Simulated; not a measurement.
# Na4I4, a composed functional: a self-consistent calculation at fixed positions

Program: an electronic-structure code (development build), plane waves with its own PAW datasets. The cell is a known structure type with other elements put in, then strained and with its atoms displaced. It was generated, and needn't be a real material.

## Input

Lengths are in Å, energies in eV and positions fractional. Keys for the starting density, mixing and convergence are left out.

```yaml
crystal:
  lattice:
    - [4.473218, 0.003941, 0.000426]
    - [0.006718, 7.629544, 7.7e-05]
    - [-0.001608, -2.615274, 7.290678]
  atoms:
    - { symbol: Na, position: [0.037208, 0.765599, 0.250235] }
    - { symbol: Na, position: [0.526676, 0.78097, 0.754327] }
    - { symbol: Na, position: [0.013676, 0.235377, 0.748413] }
    - { symbol: Na, position: [0.525567, 0.24572, 0.255518] }
    - { symbol: I, position: [0.535847, 0.492295, 0.989053] }
    - { symbol: I, position: [0.028468, 0.493765, 0.490132] }
    - { symbol: I, position: [0.01705, 0.999908, 0.02123] }
    - { symbol: I, position: [0.535336, 0.011806, 0.513421] }
kpoints:
  mp_grid: { grid: [4, 3, 3], shift: [0.0, 0.0, 0.0] }
magnetization:
  spin_polarized: false
scf:
  occupations: { method: fermi_dirac }
  lower_state_search: "off"
hamiltonian:
  pseudopotentials: { kind: paw }
  xc: { exchange: r2scan, correlation: pbe }
basis:
  ecutwfc: 500
```

## Result

- Free energy: -36076.9992 eV per cell, -4509.6249 eV per atom (its zero depends on the PAW datasets)
- Energy extrapolated to zero smearing: -36076.9992 eV per cell
- Valence electrons: 104
- k-points at the start of the run: 19
- Spin: not polarised

Electrons near each atom are the smooth valence density's integral over a sphere (radii in Å: Na 1.40, I 1.40). The spheres may overlap, only waves up to 11 Å⁻¹ are summed, and the values aren't ionic charges.

| Atom | Electrons |
|---|---|
| Na 1 | 8.21 |
| Na 2 | 8.21 |
| Na 3 | 8.23 |
| Na 4 | 8.23 |
| I 5 | 15.17 |
| I 6 | 15.17 |
| I 7 | 15.20 |
| I 8 | 15.20 |

Long-wave Fourier components of the smooth valence density, as its integral over the cell times exp(-iG·r), in electrons:

| h k l | d, Å | Re | Im |
|---|---|---|---|
| 0 0 1 | 7.291 | -0.24 | -0.65 |
| 0 1 0 | 7.181 | 3.28 | -2.66 |
| 0 1 -1 | 6.286 | -0.20 | 1.08 |
| 1 0 0 | 4.473 | 0.34 | 2.19 |
| 0 1 1 | 4.424 | 0.18 | 1.86 |
| 1 0 1 | 3.813 | -1.81 | -3.07 |
| 1 0 -1 | 3.812 | 1.84 | 4.89 |
| 0 1 -2 | 3.811 | -3.30 | 6.55 |
| 1 1 0 | 3.800 | 1.19 | 1.83 |
| 1 -1 0 | 3.794 | -1.34 | -0.10 |
| 0 2 -1 | 3.764 | 0.46 | 2.12 |
| 1 1 -1 | 3.647 | 18.7 | -2.01 |
| 0 0 2 | 3.645 | 18.0 | -1.26 |
| 1 -1 1 | 3.642 | 18.0 | -6.05 |

This state isn't known to be the ground state.
